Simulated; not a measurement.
# SrSnB3, a composed functional: a self-consistent calculation at fixed positions

Program: an electronic-structure code (development build), plane waves with its own PAW datasets. The cell is a known structure type with other elements put in, at an estimated volume. It was generated, and needn't be a real material.

## Input

Lengths are in Å, energies in eV and positions fractional. Keys for the starting density, mixing and convergence are left out.

```yaml
crystal:
  lattice:
    - [3.874982, 0.0, 0.0]
    - [0.0, 3.874982, 0.0]
    - [0.0, 0.0, 3.874982]
  atoms:
    - { symbol: Sr, position: [0.0, 0.0, 0.0] }
    - { symbol: Sn, position: [0.5, 0.5, 0.5] }
    - { symbol: B, position: [0.0, 0.5, 0.5] }
    - { symbol: B, position: [0.5, 0.0, 0.5] }
    - { symbol: B, position: [0.5, 0.5, 0.0] }
kpoints:
  mp_grid: { grid: [5, 5, 5], shift: [0.5, 0.5, 0.5] }
magnetization:
  spin_polarized: false
scf:
  occupations: { method: methfessel_paxton, width: 0.0464 }
  lower_state_search: "off"
hamiltonian:
  pseudopotentials: { kind: paw }
  xc:
    exchange: { pbe: { weight: 1.0, kappa: 0.538, mu: 0.1324 } }
    correlation: lyp
basis:
  ecutwfc: 420
```

## Result

- Free energy: -9870.5177 eV per cell, -1974.1035 eV per atom (its zero depends on the PAW datasets)
- Energy extrapolated to zero smearing: -9870.5175 eV per cell
- Valence electrons: 33
- k-points at the start of the run: 10
- Spin: not polarised

Electrons near each atom are the smooth valence density's integral over a sphere (radii in Å: Sr 1.40, Sn 1.40, B 1.15). The spheres may overlap, only waves up to 11 Å⁻¹ are summed, and the values aren't ionic charges.

| Atom | Electrons |
|---|---|
| Sr 1 | 8.45 |
| Sn 2 | 14.07 |
| B 3 | 3.16 |
| B 4 | 3.16 |
| B 5 | 3.16 |

Long-wave Fourier components of the smooth valence density, as its integral over the cell times exp(-iG·r), in electrons:

| h k l | d, Å | Re | Im |
|---|---|---|---|
| 0 0 1 | 3.875 | -5.60 | 0.00 |
| 0 1 0 | 3.875 | -5.60 | 0.00 |
| 1 0 0 | 3.875 | -5.60 | 0.00 |
| 0 1 1 | 2.740 | 10.4 | 0.00 |
| 0 1 -1 | 2.740 | 10.4 | 0.00 |
| 1 0 1 | 2.740 | 10.4 | 0.00 |
| 1 0 -1 | 2.740 | 10.4 | 0.00 |
| 1 1 0 | 2.740 | 10.4 | 0.00 |
| 1 -1 0 | 2.740 | 10.4 | 0.00 |
| 1 1 1 | 2.237 | -0.84 | 0.00 |
| 1 1 -1 | 2.237 | -0.84 | 0.00 |
| 1 -1 1 | 2.237 | -0.84 | 0.00 |
| 1 -1 -1 | 2.237 | -0.84 | 0.00 |
| 0 0 2 | 1.938 | 8.46 | 0.00 |

This state isn't known to be the ground state.
